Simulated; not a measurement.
# GeK4SrLi2, a composed functional: a self-consistent calculation at fixed positions

Program: an electronic-structure code (development build), plane waves with its own PAW datasets. The cell is a known structure type with other elements put in, at an estimated volume. It was generated, and needn't be a real material.

## Input

Lengths are in Å, energies in eV and positions fractional. Keys for the starting density, mixing and convergence are left out.

```yaml
crystal:
  lattice:
    - [-3.690696, 3.690696, 4.372759]
    - [3.690696, -3.690696, 4.372759]
    - [3.690696, 3.690696, -4.372759]
  atoms:
    - { symbol: Ge, position: [0.5, 0.5, 0.0] }
    - { symbol: K, position: [0.14205, 0.53335, 0.0] }
    - { symbol: K, position: [0.46665, 0.46665, 0.6087] }
    - { symbol: K, position: [0.53335, 0.14205, 0.0] }
    - { symbol: K, position: [0.85795, 0.85795, 0.3913] }
    - { symbol: Sr, position: [0.0, 0.0, 0.0] }
    - { symbol: Li, position: [0.75, 0.25, 0.5] }
    - { symbol: Li, position: [0.25, 0.75, 0.5] }
kpoints:
  mp_grid: { grid: [3, 3, 4], shift: [0.5, 0.5, 0.5] }
magnetization:
  spin_polarized: false
scf:
  occupations: { method: fermi_dirac }
  lower_state_search: "off"
hamiltonian:
  pseudopotentials: { kind: paw }
  xc: { exchange: rpbe, correlation: pbe }
basis:
  ecutwfc: 420
```

## Result

- Free energy: -14420.8263 eV per cell, -1802.6033 eV per atom (its zero depends on the PAW datasets)
- Energy extrapolated to zero smearing: -14420.7205 eV per cell
- Valence electrons: 66
- k-points at the start of the run: 12
- Spin: not polarised

Electrons near each atom are the smooth valence density's integral over a sphere (radii in Å: Ge 1.40, K 1.40, Sr 1.40, Li 1.40). The spheres may overlap, only waves up to 11 Å⁻¹ are summed, and the values aren't ionic charges.

| Atom | Electrons |
|---|---|
| Ge 1 | 13.04 |
| K 2 | 8.04 |
| K 3 | 8.04 |
| K 4 | 8.04 |
| K 5 | 8.04 |
| Sr 6 | 8.02 |
| Li 7 | 2.45 |
| Li 8 | 2.45 |

Long-wave Fourier components of the smooth valence density, as its integral over the cell times exp(-iG·r), in electrons:

| h k l | d, Å | Re | Im |
|---|---|---|---|
| 0 1 0 | 5.641 | -10.2 | 0.00 |
| 0 1 -1 | 5.641 | -10.2 | 0.00 |
| 1 0 0 | 5.641 | -10.2 | 0.00 |
| 1 0 -1 | 5.641 | -10.2 | 0.00 |
| 0 0 1 | 5.219 | 17.9 | 0.00 |
| 1 -1 0 | 5.219 | 17.9 | 0.00 |
| 1 1 -1 | 4.373 | 2.30 | 0.00 |
| 1 -1 1 | 3.691 | 2.21 | 0.00 |
| 1 -1 -1 | 3.691 | 2.21 | 0.00 |
| 0 2 -1 | 3.352 | 17.8 | -17.2 |
| 1 1 0 | 3.352 | 17.8 | 17.2 |
| 1 1 -2 | 3.352 | 17.8 | 17.2 |
| 2 0 -1 | 3.352 | 17.8 | -17.2 |
| 0 1 1 | 3.088 | -2.34 | -10.3 |

This state isn't known to be the ground state.
